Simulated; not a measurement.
# Ir6Ge3Sr2, LDA: a self-consistent calculation at fixed positions

Program: an electronic-structure code (development build), plane waves with its own PAW datasets. The cell is a known structure type with other elements put in, at an estimated volume. It was generated, and needn't be a real material.

## Input

Lengths are in Å, energies in eV and positions fractional. Keys for the starting density, mixing and convergence are left out.

```yaml
crystal:
  lattice:
    - [7.747108, 0.0, 0.0]
    - [-3.873554, 6.709196, 0.0]
    - [0.0, 0.0, 4.170221]
  atoms:
    - { symbol: Ir, position: [0.188, 0.0, 0.0] }
    - { symbol: Ir, position: [0.812, 0.812, 0.0] }
    - { symbol: Ir, position: [0.0, 0.188, 0.0] }
    - { symbol: Ge, position: [0.3775, 0.0, 0.5] }
    - { symbol: Ge, position: [0.6225, 0.6225, 0.5] }
    - { symbol: Ge, position: [0.0, 0.3775, 0.5] }
    - { symbol: Sr, position: [0.3333, 0.6667, 0.0] }
    - { symbol: Sr, position: [0.6667, 0.3333, 0.0] }
    - { symbol: Ir, position: [0.7089, 0.0, 0.5] }
    - { symbol: Ir, position: [0.2911, 0.2911, 0.5] }
    - { symbol: Ir, position: [0.0, 0.7089, 0.5] }
kpoints:
  mp_grid: { grid: [3, 3, 4], shift: [0.0, 0.0, 0.0] }
magnetization:
  spin_polarized: false
scf:
  occupations: { method: fermi_dirac, width: 0.0119 }
  lower_state_search: "off"
hamiltonian:
  pseudopotentials: { kind: paw }
  xc: lda
basis:
  ecutwfc: 420
```

## Result

- Free energy: -89517.8651 eV per cell, -8137.9877 eV per atom (its zero depends on the PAW datasets)
- Energy extrapolated to zero smearing: -89517.8610 eV per cell
- Valence electrons: 164
- k-points at the start of the run: 12
- Spin: not polarised

Electrons near each atom are the smooth valence density's integral over a sphere (radii in Å: Ir 1.40, Ge 1.40, Sr 1.40). The spheres may overlap, only waves up to 11 Å⁻¹ are summed, and the values aren't ionic charges.

| Atom | Electrons |
|---|---|
| Ir 1 | 16.08 |
| Ir 2 | 16.08 |
| Ir 3 | 16.08 |
| Ge 4 | 13.21 |
| Ge 5 | 13.21 |
| Ge 6 | 13.21 |
| Sr 7 | 8.11 |
| Sr 8 | 8.11 |
| Ir 9 | 15.85 |
| Ir 10 | 15.85 |
| Ir 11 | 15.85 |

Long-wave Fourier components of the smooth valence density, as its integral over the cell times exp(-iG·r), in electrons:

| h k l | d, Å | Re | Im |
|---|---|---|---|
| 0 1 0 | 6.709 | 20.2 | 0.00 |
| 1 0 0 | 6.709 | 20.2 | 0.00 |
| 1 -1 0 | 6.709 | 20.2 | 0.00 |
| 0 0 1 | 4.170 | -21.1 | 0.00 |
| 1 1 0 | 3.874 | -19.8 | -10.4 |
| 1 -2 0 | 3.874 | -19.8 | -10.4 |
| 2 -1 0 | 3.874 | -19.8 | 10.4 |
| 0 1 1 | 3.542 | 13.6 | 0.00 |
| 0 1 -1 | 3.542 | 13.6 | 0.00 |
| 1 0 1 | 3.542 | 13.6 | 0.00 |
| 1 0 -1 | 3.542 | 13.6 | 0.00 |
| 1 -1 1 | 3.542 | 13.5 | 0.00 |
| 1 -1 -1 | 3.542 | 13.5 | 0.00 |
| 0 2 0 | 3.355 | -7.03 | 0.00 |

This state isn't known to be the ground state.
